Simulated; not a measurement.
# Ru2Ca, PBE +U with spin-orbit coupling: a self-consistent calculation at fixed positions

Program: an electronic-structure code (development build), plane waves with its own PAW datasets. The cell is a known structure type with other elements put in, then strained and with its atoms displaced. It was generated, and needn't be a real material.

## Input

Lengths are in Å, energies in eV and positions fractional. Keys for the starting density, mixing and convergence are left out.

```yaml
crystal:
  lattice:
    - [4.212478, 0.040008, 0.080761]
    - [-2.071591, 3.620433, -0.01905]
    - [0.063393, 0.019334, 3.345588]
  atoms:
    - { symbol: Ru, position: [0.365937, 0.661002, 0.447289] }
    - { symbol: Ru, position: [0.68191, 0.343398, 0.466372] }
    - { symbol: Ca, position: [0.064796, 0.046831, 0.955591] }
kpoints:
  mp_grid: { grid: [5, 5, 5], shift: [0.0, 0.5, 0.5] }
magnetization:
  noncollinear: true
  spin_orbit: true
scf:
  occupations: { method: fermi_dirac, width: 0.0257 }
hamiltonian:
  pseudopotentials: { kind: paw_fr }
  xc: pbe
  hubbard:
    projectors: all-electron-ortho-atomic
    sites: [{ species: Ru, l: d, u_eff: 5.66 }]
basis:
  ecutwfc: 420
```

## Result

- Free energy: -13565.7963 eV per cell, -4521.9321 eV per atom (its zero depends on the PAW datasets)
- Energy extrapolated to zero smearing: -13565.7952 eV per cell
- Valence electrons: 42
- k-points at the start of the run: 63
- Spin: spinor wavefunctions, with every site's spin moment under 0.01 μB

Electrons near each atom are the smooth valence density's integral over a sphere (radii in Å: Ru 1.40, Ca 1.40). The spheres may overlap, only waves up to 11 Å⁻¹ are summed, and the values aren't ionic charges.

| Atom | Electrons |
|---|---|
| Ru 1 | 15.48 |
| Ru 2 | 15.48 |
| Ca 3 | 8.80 |

Eigenvalues of the Hubbard occupation matrices (spin and orbital together):

- Ru 1 4d: 0.49 0.49 0.77 0.77 0.82 0.82 0.87 0.87 0.93 0.93
- Ru 2 4d: 0.50 0.50 0.77 0.77 0.81 0.81 0.87 0.87 0.93 0.93

Long-wave Fourier components of the smooth valence density, as its integral over the cell times exp(-iG·r), in electrons:

| h k l | d, Å | Re | Im |
|---|---|---|---|
| 1 0 0 | 3.674 | -6.28 | -0.76 |
| 0 1 0 | 3.640 | -6.03 | -1.75 |
| 1 -1 0 | 3.615 | -2.62 | 0.52 |
| 0 0 1 | 3.344 | -14.5 | -3.98 |
| 1 0 1 | 2.522 | 12.7 | 0.37 |
| 1 -1 1 | 2.488 | 11.9 | 1.77 |
| 0 1 1 | 2.476 | 13.7 | 2.33 |
| 0 1 -1 | 2.449 | 11.2 | -4.64 |
| 1 0 -1 | 2.427 | 11.9 | -6.64 |
| 1 -1 -1 | 2.422 | 9.20 | -3.90 |
| 1 1 0 | 2.119 | 15.3 | -4.54 |
| 2 -1 0 | 2.105 | 15.5 | -5.48 |
| 1 -2 0 | 2.086 | 16.1 | -0.85 |
| 2 0 0 | 1.837 | -1.49 | -1.10 |

A later search on this cell and these settings reached a lower state, so the state above isn't the ground state.
